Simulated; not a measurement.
# Co6Mn2, PBE with spin-orbit coupling: a self-consistent calculation at fixed positions

Program: an electronic-structure code (development build), plane waves with its own PAW datasets. The cell is a known structure type with other elements put in, at an estimated volume. It was generated, and needn't be a real material.

## Input

Lengths are in Å, energies in eV and positions fractional. Keys for the starting density, mixing and convergence are left out.

```yaml
crystal:
  lattice:
    - [0.0, 3.730507, 0.0]
    - [3.730507, 0.0, 0.0]
    - [1.865254, 1.865254, -7.386653]
  atoms:
    - { symbol: Co, position: [0.75, 0.25, 0.5], spin: 3, spin_axis: [0.0, 1.0, 0.0] }
    - { symbol: Co, position: [0.25, 0.75, 0.5], spin: 3, spin_axis: [0.0, 1.0, 0.0] }
    - { symbol: Co, position: [0.5, 0.0, 0.0], spin: 3, spin_axis: [0.0, 1.0, 0.0] }
    - { symbol: Co, position: [0.0, 0.5, 0.0], spin: 3, spin_axis: [0.0, 1.0, 0.0] }
    - { symbol: Co, position: [0.3745, 0.3745, 0.251], spin: 3, spin_axis: [0.0, 1.0, 0.0] }
    - { symbol: Co, position: [0.6255, 0.6255, 0.749], spin: 3, spin_axis: [0.0, 1.0, 0.0] }
    - { symbol: Mn, position: [0.12465, 0.12465, 0.7507], spin: 4.5, spin_axis: [0.0, 1.0, 0.0] }
    - { symbol: Mn, position: [0.87535, 0.87535, 0.2493], spin: 4.5, spin_axis: [0.0, 1.0, 0.0] }
kpoints:
  mp_grid: { grid: [5, 5, 3], shift: [0.5, 0.5, 0.0] }
magnetization:
  noncollinear: true
  spin_orbit: true
scf:
  occupations: { method: fermi_dirac, width: 0.0291 }
hamiltonian:
  pseudopotentials: { kind: paw_fr }
  xc: pbe
basis:
  ecutwfc: 420
```

## Result

- Free energy: -38554.8400 eV per cell, -4819.3550 eV per atom (its zero depends on the PAW datasets)
- Energy extrapolated to zero smearing: -38554.8235 eV per cell
- Valence electrons: 132
- k-points at the start of the run: 38
- Spin: spinor wavefunctions
- Total spin moment of the cell: about (-11.4, 12.8, 0.5) μB

Electrons near each atom are the smooth valence density's integral over a sphere (radii in Å: Co 1.39, Mn 1.40). The spheres may overlap, only waves up to 11 Å⁻¹ are summed, and the values aren't ionic charges. The spin moments are the program's own, under a smooth weight round each atom that overlaps its neighbours', so an atom can show some of a neighbour's spin and they needn't add up to the total.

| Atom | Electrons | Spin moment (x, y, z), μB |
|---|---|---|
| Co 1 | 16.61 | -1.16, 1.30, 0.05 |
| Co 2 | 16.61 | -1.16, 1.30, 0.05 |
| Co 3 | 16.60 | -1.16, 1.30, 0.05 |
| Co 4 | 16.60 | -1.15, 1.30, 0.05 |
| Co 5 | 16.57 | -1.19, 1.34, 0.05 |
| Co 6 | 16.57 | -1.19, 1.34, 0.05 |
| Mn 7 | 14.46 | -2.04, 2.28, 0.09 |
| Mn 8 | 14.46 | -2.04, 2.28, 0.09 |

Long-wave Fourier components of the smooth valence density, as its integral over the cell times exp(-iG·r), in electrons:

| h k l | d, Å | Re | Im |
|---|---|---|---|
| 0 0 1 | 7.387 | -0.07 | 0.00 |
| 0 0 2 | 3.693 | 4.32 | 0.00 |
| 0 1 1 | 3.617 | -2.95 | 0.00 |
| 1 0 1 | 3.617 | -2.95 | 0.00 |
| 0 1 0 | 3.617 | -2.95 | 0.00 |
| 1 0 0 | 3.617 | -2.95 | 0.00 |
| 0 1 2 | 2.974 | 3.35 | 0.00 |
| 0 1 -1 | 2.974 | 3.35 | 0.00 |
| 1 0 2 | 2.974 | 3.35 | 0.00 |
| 1 0 -1 | 2.974 | 3.35 | 0.00 |
| 1 1 1 | 2.638 | -4.34 | 0.00 |
| 1 -1 0 | 2.638 | -4.34 | 0.00 |
| 1 1 0 | 2.484 | -0.05 | 0.00 |
| 1 -1 1 | 2.484 | -0.06 | 0.00 |

This state isn't known to be the ground state.
